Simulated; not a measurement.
# BiNaF6, PBE: a self-consistent calculation at fixed positions

Program: an electronic-structure code (development build), plane waves with its own PAW datasets. The cell is strained, with displaced atoms. It was generated, and needn't be a real material.

## Input

Lengths are in Å, energies in eV and positions fractional. Keys for the starting density, mixing and convergence are left out.

```yaml
crystal:
  lattice:
    - [5.448992, 0.005916, 0.096139]
    - [-2.719373, 4.739627, -0.115296]
    - [0.085432, -3.23346, 5.120141]
  atoms:
    - { symbol: Bi, position: [0.015697, 0.025431, 0.004119] }
    - { symbol: Na, position: [0.520356, 0.030086, 0.498901] }
    - { symbol: F, position: [0.401775, 0.233086, 0.240879] }
    - { symbol: F, position: [0.025288, 0.424814, 0.24148] }
    - { symbol: F, position: [0.809827, 0.82188, 0.222469] }
    - { symbol: F, position: [0.618986, 0.807159, 0.757181] }
    - { symbol: F, position: [0.968792, 0.573964, 0.779237] }
    - { symbol: F, position: [0.177738, 0.148895, 0.74968] }
kpoints:
  mp_grid: { grid: [4, 5, 4], shift: [0.0, 0.0, 0.0] }
magnetization:
  spin_polarized: false
scf:
  occupations: { method: fermi_dirac }
  lower_state_search: "off"
hamiltonian:
  pseudopotentials: { kind: paw }
  xc: pbe
basis:
  ecutwfc: 420
```

## Result

- Free energy: -18733.2652 eV per cell, -2341.6582 eV per atom (its zero depends on the PAW datasets)
- Energy extrapolated to zero smearing: -18733.2652 eV per cell
- Valence electrons: 66
- k-points at the start of the run: 42
- Spin: not polarised

Electrons near each atom are the smooth valence density's integral over a sphere (radii in Å: Bi 1.40, Na 1.40, F 0.96). The spheres may overlap, only waves up to 11 Å⁻¹ are summed, and the values aren't ionic charges.

| Atom | Electrons |
|---|---|
| Bi 1 | 13.32 |
| Na 2 | 8.15 |
| F 3 | 6.68 |
| F 4 | 6.72 |
| F 5 | 6.65 |
| F 6 | 6.66 |
| F 7 | 6.68 |
| F 8 | 6.69 |

Long-wave Fourier components of the smooth valence density, as the integral over the cell of the density times exp(-iG·r), in electrons:

| h k l | d, Å | Re | Im |
|---|---|---|---|
| 0 0 1 | 5.071 | 6.74 | -0.30 |
| 0 1 -1 | 4.563 | 9.54 | -1.29 |
| 1 0 0 | 4.537 | 10.8 | 1.06 |
| 1 -1 0 | 4.450 | 10.9 | -0.30 |
| 1 -1 1 | 4.091 | 15.2 | -0.16 |
| 1 0 -1 | 3.987 | 16.9 | -1.36 |
| 0 1 0 | 3.973 | 14.9 | -2.68 |
| 0 1 -2 | 3.009 | 16.2 | 0.04 |
| 1 0 1 | 2.988 | 16.5 | 0.01 |
| 1 -1 -1 | 2.898 | 16.0 | 1.01 |
| 1 1 -1 | 2.737 | -0.83 | -2.60 |
| 1 -2 1 | 2.730 | -0.41 | 4.43 |
| 2 -1 0 | 2.723 | -0.06 | -0.93 |
| 1 -1 2 | 2.611 | -5.32 | -3.02 |

This state isn't known to be the ground state.
